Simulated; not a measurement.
# Br8Hf2, a composed functional: a self-consistent calculation at fixed positions

Program: an electronic-structure code (development build), plane waves with its own PAW datasets. The cell is a crystal's, with a point defect. It was generated, and needn't be a real material.

## Input

Lengths are in Å, energies in eV and positions fractional. Keys for the starting density, mixing and convergence are left out.

```yaml
crystal:
  lattice:
    - [-4.533506, 4.308285, 4.197797]
    - [4.338705, -4.226831, 3.89144]
    - [4.439523, 4.132848, -4.107467]
  atoms:
    - { symbol: Br, position: [0.35327, 0.781269, 0.545958] }
    - { symbol: Br, position: [0.795635, 0.736589, 0.438389] }
    - { symbol: Br, position: [0.748021, 0.808905, 0.940544] }
    - { symbol: Br, position: [0.805732, 0.344565, 0.058633] }
    - { symbol: Br, position: [0.646562, 0.218461, 0.450326] }
    - { symbol: Br, position: [0.197074, 0.633464, 0.952422] }
    - { symbol: Br, position: [0.244537, 0.208336, 0.038531] }
    - { symbol: Hf, position: [0.210512, 0.270857, 0.567365] }
    - { symbol: Br, position: [0.117587, 0.891509, 0.249304] }
    - { symbol: Hf, position: [0.877143, 0.122829, 0.748258] }
kpoints:
  mp_grid: { grid: [3, 3, 3], shift: [0.0, 0.0, 0.0] }
magnetization:
  spin_polarized: false
scf:
  occupations: { method: tetrahedron }
  lower_state_search: "off"
hamiltonian:
  pseudopotentials: { kind: paw }
  xc: { exchange: { pbe: 0.1, rpbe: 0.9 }, correlation: pbesol }
total_charge: 1
basis:
  ecutwfc: 420
```

## Result

- Free energy: -53866.5947 eV per cell, -5386.6595 eV per atom (its zero depends on the PAW datasets)
- Valence electrons: 107
- k-points at the start of the run: 14
- Spin: not polarised

Electrons near each atom are the smooth valence density's integral over a sphere (radii in Å: Br 1.40, Hf 1.40). The spheres may overlap, only waves up to 11 Å⁻¹ are summed, and the values aren't ionic charges.

| Atom | Electrons |
|---|---|
| Br 1 | 5.91 |
| Br 2 | 5.96 |
| Br 3 | 5.94 |
| Br 4 | 6.01 |
| Br 5 | 5.99 |
| Br 6 | 5.95 |
| Br 7 | 6.07 |
| Hf 8 | 23.35 |
| Br 9 | 5.98 |
| Hf 10 | 23.68 |

Long-wave Fourier components of the smooth valence density, as its integral over the cell times exp(-iG·r), in electrons:

| h k l | d, Å | Re | Im |
|---|---|---|---|
| 1 -1 0 | 6.146 | 17.5 | 25.6 |
| 1 0 -1 | 6.091 | 9.26 | 0.42 |
| 0 0 1 | 6.017 | -15.4 | 24.8 |
| 1 0 0 | 5.895 | 24.6 | -4.32 |
| 0 1 0 | 5.804 | 15.8 | -29.8 |
| 0 1 -1 | 5.779 | -23.6 | 3.15 |
| 1 -1 -1 | 4.385 | 18.3 | -11.3 |
| 1 -1 1 | 4.219 | -44.8 | 2.63 |
| 1 1 -1 | 4.040 | 13.1 | -6.81 |
| 2 -1 -1 | 3.606 | -5.22 | 18.1 |
| 1 0 -2 | 3.527 | 4.73 | -17.8 |
| 2 -1 0 | 3.518 | 2.99 | -1.85 |
| 1 -2 0 | 3.460 | -13.1 | 23.3 |
| 2 0 -1 | 3.454 | 25.8 | 11.4 |

This state isn't known to be the ground state.
